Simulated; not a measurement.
# InHo, PBE: a self-consistent calculation at fixed positions

Program: an electronic-structure code (development build), plane waves with its own PAW datasets. The cell is a known structure type with other elements put in, at an estimated volume. It was generated, and needn't be a real material.

## Input

Lengths are in Å, energies in eV and positions fractional. Keys for the starting density, mixing and convergence are left out.

```yaml
crystal:
  lattice:
    - [3.788967, 0.0, 0.0]
    - [0.0, 3.788967, 0.0]
    - [0.0, 0.0, 3.788967]
  atoms:
    - { symbol: In, position: [0.5, 0.5, 0.5] }
    - { symbol: Ho, position: [0.0, 0.0, 0.0] }
kpoints:
  mp_grid: { grid: [5, 5, 5], shift: [0.5, 0.5, 0.5] }
magnetization:
  spin_polarized: false
scf:
  occupations: { method: fermi_dirac }
  lower_state_search: "off"
hamiltonian:
  pseudopotentials: { kind: paw }
  xc: pbe
basis:
  ecutwfc: 420
```

## Result

- Free energy: -16915.9790 eV per cell, -8457.9895 eV per atom (its zero depends on the PAW datasets)
- Energy extrapolated to zero smearing: -16915.6340 eV per cell
- Valence electrons: 34
- k-points at the start of the run: 10
- Spin: not polarised

Electrons near each atom are the smooth valence density's integral over a sphere (radii in Å: In 1.40, Ho 1.40). The spheres may overlap, only waves up to 11 Å⁻¹ are summed, and the values aren't ionic charges.

| Atom | Electrons |
|---|---|
| In 1 | 11.53 |
| Ho 2 | 18.93 |

Long-wave Fourier components of the smooth valence density, as its integral over the cell times exp(-iG·r), in electrons:

| h k l | d, Å | Re | Im |
|---|---|---|---|
| 0 0 1 | 3.789 | 6.48 | 0.00 |
| 0 1 0 | 3.789 | 6.48 | 0.00 |
| 1 0 0 | 3.789 | 6.48 | 0.00 |
| 0 1 1 | 2.679 | 19.3 | 0.00 |
| 0 1 -1 | 2.679 | 19.3 | 0.00 |
| 1 0 1 | 2.679 | 19.3 | 0.00 |
| 1 0 -1 | 2.679 | 19.3 | 0.00 |
| 1 1 0 | 2.679 | 19.3 | 0.00 |
| 1 -1 0 | 2.679 | 19.3 | 0.00 |
| 1 1 1 | 2.188 | 5.24 | 0.00 |
| 1 1 -1 | 2.188 | 5.24 | 0.00 |
| 1 -1 1 | 2.188 | 5.24 | 0.00 |
| 1 -1 -1 | 2.188 | 5.24 | 0.00 |
| 0 0 2 | 1.895 | 13.2 | 0.00 |

This state isn't known to be the ground state.
